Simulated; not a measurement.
# RuZr, r2SCAN: a self-consistent calculation at fixed positions

Program: an electronic-structure code (development build), plane waves with its own PAW datasets. The cell is a known structure type with other elements put in, at an estimated volume. It was generated, and needn't be a real material.

## Input

Lengths are in Å, energies in eV and positions fractional. Keys for the starting density, mixing and convergence are left out.

```yaml
crystal:
  lattice:
    - [3.233857, 0.0, 0.0]
    - [0.0, 3.233857, 0.0]
    - [0.0, 0.0, 3.233857]
  atoms:
    - { symbol: Ru, position: [0.0, 0.0, 0.0] }
    - { symbol: Zr, position: [0.5, 0.5, 0.5] }
kpoints:
  mp_grid: { grid: [6, 6, 6], shift: [0.5, 0.5, 0.5] }
magnetization:
  spin_polarized: false
scf:
  occupations: { method: methfessel_paxton, width: 0.0142 }
  lower_state_search: "off"
hamiltonian:
  pseudopotentials: { kind: paw }
  xc: r2scan
basis:
  ecutwfc: 500
```

## Result

- Free energy: -10087.1741 eV per cell, -5043.5870 eV per atom (its zero depends on the PAW datasets)
- Energy extrapolated to zero smearing: -10087.1741 eV per cell
- Valence electrons: 28
- k-points at the start of the run: 10
- Spin: not polarised

Electrons near each atom are the smooth valence density's integral over a sphere (radii in Å: Ru 1.40, Zr 1.40). The spheres may overlap, only waves up to 11 Å⁻¹ are summed, and the values aren't ionic charges.

| Atom | Electrons |
|---|---|
| Ru 1 | 15.31 |
| Zr 2 | 10.22 |

Long-wave Fourier components of the smooth valence density, as its integral over the cell times exp(-iG·r), in electrons:

| h k l | d, Å | Re | Im |
|---|---|---|---|
| 0 0 1 | 3.234 | 3.92 | 0.00 |
| 0 1 0 | 3.234 | 3.92 | 0.00 |
| 1 0 0 | 3.234 | 3.92 | 0.00 |
| 0 1 1 | 2.287 | 11.1 | 0.00 |
| 0 1 -1 | 2.287 | 11.1 | 0.00 |
| 1 0 1 | 2.287 | 11.1 | 0.00 |
| 1 0 -1 | 2.287 | 11.1 | 0.00 |
| 1 1 0 | 2.287 | 11.1 | 0.00 |
| 1 -1 0 | 2.287 | 11.1 | 0.00 |
| 1 1 1 | 1.867 | 2.32 | 0.00 |
| 1 1 -1 | 1.867 | 2.32 | 0.00 |
| 1 -1 1 | 1.867 | 2.32 | 0.00 |
| 1 -1 -1 | 1.867 | 2.32 | 0.00 |
| 0 0 2 | 1.617 | 5.54 | 0.00 |

This state isn't known to be the ground state.
